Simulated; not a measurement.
# B2Ru2, a composed functional: a self-consistent calculation at fixed positions

Program: an electronic-structure code (development build), plane waves with its own PAW datasets. The cell is a known structure type with other elements put in, at an estimated volume. It was generated, and needn't be a real material.

## Input

Lengths are in Å, energies in eV and positions fractional. Keys for the starting density, mixing and convergence are left out.

```yaml
crystal:
  lattice:
    - [1.464782, 2.537076, 0.0]
    - [-1.464782, 2.537076, 0.0]
    - [0.0, 0.0, 4.850646]
  atoms:
    - { symbol: B, position: [0.66667, 0.66666, 0.0] }
    - { symbol: B, position: [0.33334, 0.33333, 0.5] }
    - { symbol: Ru, position: [0.66667, 0.66666, 0.375] }
    - { symbol: Ru, position: [0.33334, 0.33333, 0.875] }
kpoints:
  mp_grid: { grid: [5, 5, 2], shift: [0, 0, 0] }
magnetization:
  spin_polarized: false
scf:
  occupations: { method: fermi_dirac }
hamiltonian:
  pseudopotentials: { kind: paw }
  xc:
    exchange: pbe
    correlation: pbe
    exx: { coeff: 0.447, omega: 0.325 }
basis:
  ecutwfc: 420
```

## Result

The hybrid ran on the mesh above. Its free energy and density were then corrected to a 7×7×4 mesh, by adding the change that a PBE run showed between the two meshes.

- Free energy: -12070.5364 eV per cell, -3017.6341 eV per atom (its zero depends on the PAW datasets)
- Valence electrons: 38
- k-points at the start of the run: 10
- Spin: not polarised

Electrons near each atom are the smooth valence density's integral over a sphere (radii in Å: B 1.15, Ru 1.40). The spheres may overlap, only waves up to 11 Å⁻¹ are summed, and the values aren't ionic charges.

| Atom | Electrons |
|---|---|
| B 1 | 4.89 |
| B 2 | 4.89 |
| Ru 3 | 16.72 |
| Ru 4 | 16.72 |

Long-wave Fourier components of the smooth valence density, as its integral over the cell times exp(-iG·r), in electrons:

| h k l | d, Å | Re | Im |
|---|---|---|---|
| 0 1 0 | 2.537 | -9.29 | 0.00 |
| 1 0 0 | 2.537 | -9.29 | 0.00 |
| 1 1 0 | 2.537 | -9.29 | 0.00 |
| 0 0 2 | 2.425 | 2.05 | 15.4 |
| 0 1 1 | 2.248 | 8.57 | -7.13 |
| 0 1 -1 | 2.248 | -8.57 | -7.13 |
| 1 0 1 | 2.248 | 8.57 | -7.13 |
| 1 0 -1 | 2.248 | -8.57 | -7.13 |
| 1 1 1 | 2.248 | -8.57 | 7.13 |
| 1 1 -1 | 2.248 | 8.57 | 7.13 |
| 0 1 2 | 1.753 | -0.27 | -4.58 |
| 0 1 -2 | 1.753 | -0.27 | 4.58 |
| 1 0 2 | 1.753 | -0.27 | -4.58 |
| 1 0 -2 | 1.753 | -0.27 | 4.58 |

This state isn't known to be the ground state.
